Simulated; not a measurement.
# Mn3Rh3As3, PBE: a self-consistent calculation at fixed positions

Program: an electronic-structure code (development build), plane waves with its own PAW datasets. The cell matches entry 1008986 of the Crystallography Open Database, at 0.987 times its volume per atom.

## Input

Lengths are in Å, energies in eV and positions fractional. Keys for the starting density, mixing and convergence are left out.

```yaml
crystal:
  lattice:
    - [6.454153, 0.0, 0.0]
    - [-3.227076, 5.589464, 0.0]
    - [0.0, 0.0, 3.698044]
  atoms:
    - { symbol: Mn, position: [0.58, 0.0, 0.5] }
    - { symbol: Mn, position: [0.42, 0.42, 0.5] }
    - { symbol: Mn, position: [0.0, 0.58, 0.5] }
    - { symbol: Rh, position: [0.255, 0.0, 0.0] }
    - { symbol: Rh, position: [0.745, 0.745, 0.0] }
    - { symbol: Rh, position: [0.0, 0.255, 0.0] }
    - { symbol: As, position: [0.0, 0.0, 0.5] }
    - { symbol: As, position: [0.3333, 0.6667, 0.0] }
    - { symbol: As, position: [0.6667, 0.3333, 0.0] }
kpoints:
  mp_grid: { grid: [3, 3, 5], shift: [0.0, 0.0, 0.5] }
magnetization:
  spin_polarized: false
scf:
  occupations: { method: fermi_dirac }
  lower_state_search: "off"
hamiltonian:
  pseudopotentials: { kind: paw }
  xc: pbe
basis:
  ecutwfc: 420
```

## Result

- Free energy: -45473.0887 eV per cell, -5052.5654 eV per atom (its zero depends on the PAW datasets)
- Energy extrapolated to zero smearing: -45472.7836 eV per cell
- Valence electrons: 141
- k-points at the start of the run: 12
- Spin: not polarised

Electrons near each atom are the smooth valence density's integral over a sphere (radii in Å: Mn 1.40, Rh 1.40, As 1.40). The spheres may overlap, only waves up to 11 Å⁻¹ are summed, and the values aren't ionic charges.

| Atom | Electrons |
|---|---|
| Mn 1 | 14.32 |
| Mn 2 | 14.31 |
| Mn 3 | 14.32 |
| Rh 4 | 16.50 |
| Rh 5 | 16.50 |
| Rh 6 | 16.50 |
| As 7 | 14.60 |
| As 8 | 14.46 |
| As 9 | 14.46 |

Long-wave Fourier components of the smooth valence density, as its integral over the cell times exp(-iG·r), in electrons:

| h k l | d, Å | Re | Im |
|---|---|---|---|
| 0 1 0 | 5.590 | 3.78 | 0.00 |
| 1 0 0 | 5.590 | 3.78 | 0.00 |
| 1 -1 0 | 5.590 | 3.76 | 0.00 |
| 0 0 1 | 3.698 | 13.7 | 0.00 |
| 1 1 0 | 3.227 | 6.12 | -3.82 |
| 1 -2 0 | 3.227 | 6.12 | -3.82 |
| 2 -1 0 | 3.227 | 6.12 | 3.82 |
| 0 1 1 | 3.084 | -2.19 | 0.00 |
| 0 1 -1 | 3.084 | -2.19 | 0.00 |
| 1 0 1 | 3.084 | -2.19 | 0.00 |
| 1 0 -1 | 3.084 | -2.19 | 0.00 |
| 1 -1 1 | 3.084 | -2.20 | 0.00 |
| 1 -1 -1 | 3.084 | -2.20 | 0.00 |
| 0 2 0 | 2.795 | 10.5 | 0.00 |

This state isn't known to be the ground state.
